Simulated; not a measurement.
# Ta4B2, r2SCAN: a self-consistent calculation at fixed positions

Program: an electronic-structure code (development build), plane waves with its own PAW datasets. The cell is strained, with displaced atoms. It was generated, and needn't be a real material.

## Input

Lengths are in Å, energies in eV and positions fractional. Keys for the starting density, mixing and convergence are left out.

```yaml
crystal:
  lattice:
    - [-2.860767, 2.854853, 2.427473]
    - [2.877084, -2.843177, 2.432989]
    - [2.877831, 2.860241, -2.413597]
  atoms:
    - { symbol: Ta, position: [0.658988, 0.165277, 0.82902] }
    - { symbol: Ta, position: [0.159813, 0.326677, 0.491166] }
    - { symbol: Ta, position: [0.318473, 0.820621, 0.156091] }
    - { symbol: Ta, position: [0.828057, 0.664152, 0.505437] }
    - { symbol: B, position: [0.24427, 0.249082, 0.00652] }
    - { symbol: B, position: [0.749322, 0.747745, 0.999866] }
kpoints:
  mp_grid: { grid: [5, 5, 5], shift: [0.5, 0.5, 0.0] }
magnetization:
  spin_polarized: false
scf:
  occupations: { method: fermi_dirac, width: 0.0326 }
  lower_state_search: "off"
hamiltonian:
  pseudopotentials: { kind: paw }
  xc: r2scan
basis:
  ecutwfc: 500
```

## Result

- Free energy: -40093.7998 eV per cell, -6682.3000 eV per atom (its zero depends on the PAW datasets)
- Energy extrapolated to zero smearing: -40093.7931 eV per cell
- Valence electrons: 58
- k-points at the start of the run: 63
- Spin: not polarised

Electrons near each atom are the smooth valence density's integral over a sphere (radii in Å: Ta 1.40, B 1.15). The spheres may overlap, only waves up to 11 Å⁻¹ are summed, and the values aren't ionic charges.

| Atom | Electrons |
|---|---|
| Ta 1 | 11.48 |
| Ta 2 | 11.49 |
| Ta 3 | 11.49 |
| Ta 4 | 11.49 |
| B 5 | 2.99 |
| B 6 | 2.99 |

Long-wave Fourier components of the smooth valence density, as the integral over the cell of the density times exp(-iG·r), in electrons:

| h k l | d, Å | Re | Im |
|---|---|---|---|
| 0 0 1 | 4.067 | -4.57 | 0.15 |
| 1 -1 0 | 4.043 | -4.73 | -0.35 |
| 0 1 0 | 3.725 | -0.35 | 0.11 |
| 1 0 0 | 3.711 | 0.47 | -0.24 |
| 1 0 -1 | 3.701 | 0.77 | -0.01 |
| 0 1 -1 | 3.694 | 0.28 | 0.18 |
| 1 -1 -1 | 2.877 | -10.9 | 0.23 |
| 1 -1 1 | 2.857 | -9.50 | -0.61 |
| 1 1 -1 | 2.430 | 17.5 | 1.12 |
| 0 1 1 | 2.284 | 12.6 | 0.95 |
| 1 0 1 | 2.276 | -13.4 | -1.25 |
| 1 -2 0 | 2.271 | -12.7 | 0.24 |
| 1 0 -2 | 2.268 | 12.5 | -0.13 |
| 2 -1 -1 | 2.264 | -12.8 | -0.53 |

This state isn't known to be the ground state.
